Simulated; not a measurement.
# Cd2Se2, a composed functional: a self-consistent calculation at fixed positions

Program: an electronic-structure code (development build), plane waves with its own PAW datasets. The cell is strained, with displaced atoms. It was generated, and needn't be a real material.

## Input

Lengths are in Å, energies in eV and positions fractional. Keys for the starting density, mixing and convergence are left out.

```yaml
crystal:
  lattice:
    - [4.166802, -0.09309, 0.035069]
    - [-2.16402, 3.654364, -0.115758]
    - [0.057252, -0.185162, 7.048455]
  atoms:
    - { symbol: Cd, position: [0.321683, 0.675559, 0.004906] }
    - { symbol: Cd, position: [0.68463, 0.324873, 0.513529] }
    - { symbol: Se, position: [0.341275, 0.651319, 0.369843] }
    - { symbol: Se, position: [0.653925, 0.300317, 0.896233] }
kpoints:
  mp_grid: { grid: [5, 5, 3], shift: [0.5, 0.0, 0.5] }
magnetization:
  spin_polarized: false
scf:
  occupations: { method: fermi_dirac }
  lower_state_search: "off"
hamiltonian:
  pseudopotentials: { kind: paw }
  xc: { exchange: slater, correlation: pbe }
basis:
  ecutwfc: 420
```

## Result

- Free energy: -26818.5732 eV per cell, -6704.6433 eV per atom (its zero depends on the PAW datasets)
- Energy extrapolated to zero smearing: -26818.5732 eV per cell
- Valence electrons: 72
- k-points at the start of the run: 38
- Spin: not polarised

Electrons near each atom are the smooth valence density's integral over a sphere (radii in Å: Cd 1.40, Se 1.40). The spheres may overlap, only waves up to 11 Å⁻¹ are summed, and the values aren't ionic charges.

| Atom | Electrons |
|---|---|
| Cd 1 | 18.94 |
| Cd 2 | 18.79 |
| Se 3 | 15.07 |
| Se 4 | 15.15 |

Long-wave Fourier components of the smooth valence density, as its integral over the cell times exp(-iG·r), in electrons:

| h k l | d, Å | Re | Im |
|---|---|---|---|
| 0 0 1 | 7.040 | 1.68 | -0.84 |
| 1 -1 0 | 3.675 | -30.6 | 1.98 |
| 0 1 0 | 3.601 | -24.2 | -1.65 |
| 1 0 0 | 3.538 | -25.6 | 0.05 |
| 0 0 2 | 3.520 | 31.6 | 20.0 |
| 1 -1 1 | 3.313 | 12.4 | 5.98 |
| 0 1 -1 | 3.277 | -13.2 | 7.81 |
| 1 -1 -1 | 3.206 | -16.6 | 9.12 |
| 1 0 -1 | 3.178 | 12.6 | -11.7 |
| 1 0 1 | 3.144 | -15.3 | -11.0 |
| 0 1 1 | 3.140 | 16.2 | 12.2 |
| 1 -1 2 | 2.595 | -18.7 | -9.82 |
| 0 1 -2 | 2.587 | -11.1 | 4.53 |
| 1 0 -2 | 2.512 | -12.4 | 11.9 |

This state isn't known to be the ground state.
